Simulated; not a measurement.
# Ta6Sb2, a composed functional: a self-consistent calculation at fixed positions

Program: an electronic-structure code (development build), plane waves with its own PAW datasets. The cell is a known structure type with other elements put in, at an estimated volume. It was generated, and needn't be a real material.

## Input

Lengths are in Å, energies in eV and positions fractional. Keys for the starting density, mixing and convergence are left out.

```yaml
crystal:
  lattice:
    - [5.214509, 0.0, 0.0]
    - [0.0, 5.214509, 0.0]
    - [0.0, 0.0, 5.214509]
  atoms:
    - { symbol: Ta, position: [0.25, 0.0, 0.5] }
    - { symbol: Ta, position: [0.5, 0.75, 0.0] }
    - { symbol: Ta, position: [0.75, 0.0, 0.5] }
    - { symbol: Ta, position: [0.5, 0.25, 0.0] }
    - { symbol: Ta, position: [0.0, 0.5, 0.75] }
    - { symbol: Ta, position: [0.0, 0.5, 0.25] }
    - { symbol: Sb, position: [0.0, 0.0, 0.0] }
    - { symbol: Sb, position: [0.5, 0.5, 0.5] }
kpoints:
  mp_grid: { grid: [4, 4, 4], shift: [0.0, 0.0, 0.0] }
magnetization:
  spin_polarized: false
scf:
  occupations: { method: tetrahedron }
  lower_state_search: "off"
hamiltonian:
  pseudopotentials: { kind: paw }
  xc: { exchange: { rpbe: 0.68, slater: 0.32 }, correlation: lyp }
basis:
  ecutwfc: 420
```

## Result

- Free energy: -71768.4179 eV per cell, -8971.0522 eV per atom (its zero depends on the PAW datasets)
- Valence electrons: 108
- k-points at the start of the run: 10
- Spin: not polarised

Electrons near each atom are the smooth valence density's integral over a sphere (radii in Å: Ta 1.40, Sb 1.40). The spheres may overlap, only waves up to 11 Å⁻¹ are summed, and the values aren't ionic charges.

| Atom | Electrons |
|---|---|
| Ta 1 | 11.46 |
| Ta 2 | 11.46 |
| Ta 3 | 11.46 |
| Ta 4 | 11.46 |
| Ta 5 | 11.46 |
| Ta 6 | 11.46 |
| Sb 7 | 13.52 |
| Sb 8 | 13.52 |

Long-wave Fourier components of the smooth valence density, as its integral over the cell times exp(-iG·r), in electrons:

| h k l | d, Å | Re | Im |
|---|---|---|---|
| 0 1 1 | 3.687 | 4.24 | 0.00 |
| 0 1 -1 | 3.687 | 4.24 | 0.00 |
| 1 0 1 | 3.687 | 4.24 | 0.00 |
| 1 0 -1 | 3.687 | 4.24 | 0.00 |
| 1 1 0 | 3.687 | 4.24 | 0.00 |
| 1 -1 0 | 3.687 | 4.24 | 0.00 |
| 0 0 2 | 2.607 | 26.8 | 0.00 |
| 0 2 0 | 2.607 | 26.8 | 0.00 |
| 2 0 0 | 2.607 | 26.8 | 0.00 |
| 0 1 2 | 2.332 | 18.2 | 0.00 |
| 0 1 -2 | 2.332 | 18.2 | 0.00 |
| 0 2 1 | 2.332 | -18.2 | 0.00 |
| 0 2 -1 | 2.332 | -18.2 | 0.00 |
| 1 0 2 | 2.332 | -18.2 | 0.00 |

This state isn't known to be the ground state.
